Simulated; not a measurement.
# K4Se2, a composed functional: a self-consistent calculation at fixed positions

Program: an electronic-structure code (development build), plane waves with its own PAW datasets. The cell is a known structure type with other elements put in, at an estimated volume, with no exact symmetry. It was generated, and needn't be a real material.

## Input

Lengths are in Å, energies in eV and positions fractional. Keys for the starting density, mixing and convergence are left out.

```yaml
crystal:
  lattice:
    - [2.69361836, 4.70284265, -0.12262075]
    - [-3.08248107, 4.9273528, -0.05825514]
    - [-0.1057082, -0.17150463, 9.45702468]
  atoms:
    - { symbol: K, position: [0.995228, 0.997495, 0.986575] }
    - { symbol: K, position: [0.998272, 0.002619, 0.489103] }
    - { symbol: K, position: [0.67995, 0.662229, 0.247939] }
    - { symbol: K, position: [0.324992, 0.323363, 0.744441] }
    - { symbol: Se, position: [0.313451, 0.341919, 0.2438] }
    - { symbol: Se, position: [0.676772, 0.655884, 0.74988] }
kpoints:
  mp_grid: { grid: [4, 4, 2], shift: [0.5, 0.5, 0.0] }
magnetization:
  spin_polarized: false
scf:
  occupations: { method: fermi_dirac }
  lower_state_search: "off"
hamiltonian:
  pseudopotentials: { kind: paw }
  xc: { exchange: { b88: 0.58, rpbe: 0.42 }, correlation: lyp }
basis:
  ecutwfc: 420
```

## Result

- Free energy: -17136.0198 eV per cell, -2856.0033 eV per atom (its zero depends on the PAW datasets)
- Energy extrapolated to zero smearing: -17136.0197 eV per cell
- Valence electrons: 68
- k-points at the start of the run: 16
- Spin: not polarised

Electrons near each atom are the smooth valence density's integral over a sphere (radii in Å: K 1.40, Se 1.40). The spheres may overlap, only waves up to 11 Å⁻¹ are summed, and the values aren't ionic charges.

| Atom | Electrons |
|---|---|
| K 1 | 7.77 |
| K 2 | 7.77 |
| K 3 | 7.84 |
| K 4 | 7.84 |
| Se 5 | 14.91 |
| Se 6 | 14.91 |

Long-wave Fourier components of the smooth valence density, as its integral over the cell times exp(-iG·r), in electrons:

| h k l | d, Å | Re | Im |
|---|---|---|---|
| 0 0 1 | 9.450 | 0.41 | 0.13 |
| 0 1 0 | 5.124 | -8.54 | -0.42 |
| 1 1 0 | 4.801 | -8.93 | -0.51 |
| 1 0 0 | 4.775 | -4.02 | 0.01 |
| 0 0 2 | 4.725 | -27.8 | 0.31 |
| 0 1 1 | 4.507 | -11.4 | 0.51 |
| 0 1 -1 | 4.502 | 10.9 | -0.43 |
| 1 1 -1 | 4.348 | -12.2 | -0.12 |
| 1 0 -1 | 4.331 | 12.5 | 0.74 |
| 1 1 1 | 4.216 | 11.7 | 1.14 |
| 1 0 1 | 4.196 | -12.6 | -0.90 |
| 0 1 2 | 3.476 | 28.9 | 2.79 |
| 0 1 -2 | 3.471 | 30.8 | -2.20 |
| 1 1 -2 | 3.434 | 29.2 | -1.63 |

This state isn't known to be the ground state.
